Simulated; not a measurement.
# F3S2Sn2, r2SCAN: a self-consistent calculation at fixed positions

Program: an electronic-structure code (development build), plane waves with its own PAW datasets. The cell is a known structure type with other elements put in, then strained and with its atoms displaced. It was generated, and needn't be a real material.

## Input

Lengths are in Å, energies in eV and positions fractional. Keys for the starting density, mixing and convergence are left out.

```yaml
crystal:
  lattice:
    - [2.65962, 4.758041, 0.057693]
    - [-2.656169, 4.756048, 0.026353]
    - [0.024447, -3.131726, 4.331185]
  atoms:
    - { symbol: F, position: [0.983781, 0.982539, 0.455793] }
    - { symbol: F, position: [0.515926, 0.033696, 0.492405] }
    - { symbol: F, position: [0.014072, 0.464897, 0.507302] }
    - { symbol: S, position: [0.265668, 0.289601, 0.8697] }
    - { symbol: S, position: [0.693644, 0.701085, 0.104751] }
    - { symbol: Sn, position: [0.495686, 0.483063, 0.478146] }
    - { symbol: Sn, position: [0.025523, 0.051379, 0.002954] }
kpoints:
  mp_grid: { grid: [4, 4, 4], shift: [0.5, 0.5, 0.5] }
magnetization:
  spin_polarized: false
scf:
  occupations: { method: cold, width: 0.0643 }
  lower_state_search: "off"
hamiltonian:
  pseudopotentials: { kind: paw }
  xc: r2scan
basis:
  ecutwfc: 500
```

## Result

- Free energy: -16314.3296 eV per cell, -2330.6185 eV per atom (its zero depends on the PAW datasets)
- Energy extrapolated to zero smearing: -16314.3287 eV per cell
- Valence electrons: 61
- k-points at the start of the run: 32
- Spin: not polarised

Electrons near each atom are the smooth valence density's integral over a sphere (radii in Å: F 0.96, S 1.32, Sn 1.40). The spheres may overlap, only waves up to 11 Å⁻¹ are summed, and the values aren't ionic charges.

| Atom | Electrons |
|---|---|
| F 1 | 6.69 |
| F 2 | 6.69 |
| F 3 | 6.69 |
| S 4 | 5.13 |
| S 5 | 5.09 |
| Sn 6 | 11.90 |
| Sn 7 | 11.94 |

Long-wave Fourier components of the smooth valence density, as its integral over the cell times exp(-iG·r), in electrons:

| h k l | d, Å | Re | Im |
|---|---|---|---|
| 1 1 -1 | 4.444 | 2.04 | -5.49 |
| 1 0 0 | 4.400 | 4.28 | -1.45 |
| 0 1 0 | 4.370 | 3.55 | -6.39 |
| 0 0 1 | 4.359 | -12.1 | -2.81 |
| 1 1 0 | 3.879 | 6.11 | -1.85 |
| 0 1 -1 | 3.786 | 6.70 | 1.23 |
| 1 0 -1 | 3.751 | 7.15 | -2.20 |
| 2 1 -1 | 2.724 | 12.8 | -0.68 |
| 1 2 -1 | 2.723 | 11.2 | -8.99 |
| 1 0 1 | 2.697 | 11.6 | -1.28 |
| 1 1 -2 | 2.672 | 10.3 | -4.96 |
| 0 1 1 | 2.670 | 10.8 | -0.62 |
| 1 -1 0 | 2.658 | 13.6 | 1.87 |
| 2 2 -1 | 2.347 | -15.8 | -5.27 |

This state isn't known to be the ground state.
